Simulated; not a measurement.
# Rh3Dy3In3, PBE +U: a self-consistent calculation at fixed positions

Program: an electronic-structure code (development build), plane waves with its own PAW datasets. The cell is a known structure type with other elements put in, at an estimated volume. It was generated, and needn't be a real material.

## Input

Lengths are in Å, energies in eV and positions fractional. Keys for the starting density, mixing and convergence are left out.

```yaml
crystal:
  lattice:
    - [7.49664167, 0.0, 0.0]
    - [-3.74832084, 6.49228397, 0.0]
    - [0.0, 0.0, 3.86986925]
  atoms:
    - { symbol: Rh, position: [0.3333, 0.6667, 0.0], spin: 1.0 }
    - { symbol: Rh, position: [0.6667, 0.3333, 0.0], spin: -1.0 }
    - { symbol: Dy, position: [0.40603, 0.0, 0.5], spin: 5.0 }
    - { symbol: Dy, position: [0.59397, 0.59397, 0.5], spin: -5.0 }
    - { symbol: Dy, position: [0.0, 0.40603, 0.5], spin: 5.0 }
    - { symbol: In, position: [0.7427, 0.0, 0.0] }
    - { symbol: In, position: [0.2573, 0.2573, 0.0] }
    - { symbol: In, position: [0.0, 0.7427, 0.0] }
    - { symbol: Rh, position: [0.0, 0.0, 0.5], spin: -1.0 }
kpoints:
  mp_grid: { grid: [3, 3, 5], shift: [0.0, 0.0, 0.0] }
magnetization:
  spin_polarized: true
scf:
  occupations: { method: fermi_dirac }
hamiltonian:
  pseudopotentials: { kind: paw }
  xc: pbe
  hubbard:
    projectors: all-electron-ortho-atomic
    sites:
      - { species: Dy, l: f, u_eff: 4.82 }
      - { species: Rh, l: d, u_eff: 1.64 }
basis:
  ecutwfc: 420
```

## Result

- Free energy: -67819.8226 eV per cell, -7535.5358 eV per atom (its zero depends on the PAW datasets)
- Energy extrapolated to zero smearing: -67819.7008 eV per cell
- Valence electrons: 150
- k-points at the start of the run: 23 (the crystal's symmetry wasn't imposed)
- Spin: collinear
- Total spin moment of the cell: about 5.2 μB

Electrons near each atom are the smooth valence density's integral over a sphere (radii in Å: Rh 1.40, Dy 1.40, In 1.40). The spheres may overlap, only waves up to 11 Å⁻¹ are summed, and the values aren't ionic charges. The spin moments are the program's own, from other spheres that don't overlap.

| Atom | Electrons | Spin moment, μB |
|---|---|---|
| Rh 1 | 16.34 | -0.01 |
| Rh 2 | 16.34 | -0.01 |
| Dy 3 | 17.74 | 5.04 |
| Dy 4 | 17.74 | -5.03 |
| Dy 5 | 17.74 | 5.04 |
| In 6 | 11.64 | 0.00 |
| In 7 | 11.64 | 0.01 |
| In 8 | 11.64 | 0.00 |
| Rh 9 | 16.44 | 0.01 |

Long-wave Fourier components of the smooth valence density, as its integral over the cell times exp(-iG·r), in electrons:

| h k l | d, Å | Re | Im |
|---|---|---|---|
| 0 1 0 | 6.492 | -1.36 | 0.00 |
| 1 -1 0 | 6.492 | -1.38 | 0.00 |
| 1 0 0 | 6.492 | -1.36 | 0.00 |
| 0 0 1 | 3.870 | -3.49 | 0.00 |
| 1 -2 0 | 3.748 | 9.69 | -10.5 |
| 1 1 0 | 3.748 | 9.69 | -10.5 |
| 2 -1 0 | 3.748 | 9.69 | 10.5 |
| 0 1 1 | 3.324 | -7.12 | -0.01 |
| 0 1 -1 | 3.324 | -7.12 | 0.01 |
| 1 -1 1 | 3.324 | -7.13 | 0.00 |
| 1 -1 -1 | 3.324 | -7.14 | 0.00 |
| 1 0 1 | 3.324 | -7.12 | 0.00 |
| 1 0 -1 | 3.324 | -7.13 | 0.00 |
| 0 2 0 | 3.246 | 15.2 | 0.00 |

This state isn't known to be the ground state. An open f shell has many self-consistent states, and a run often ends in a higher one.
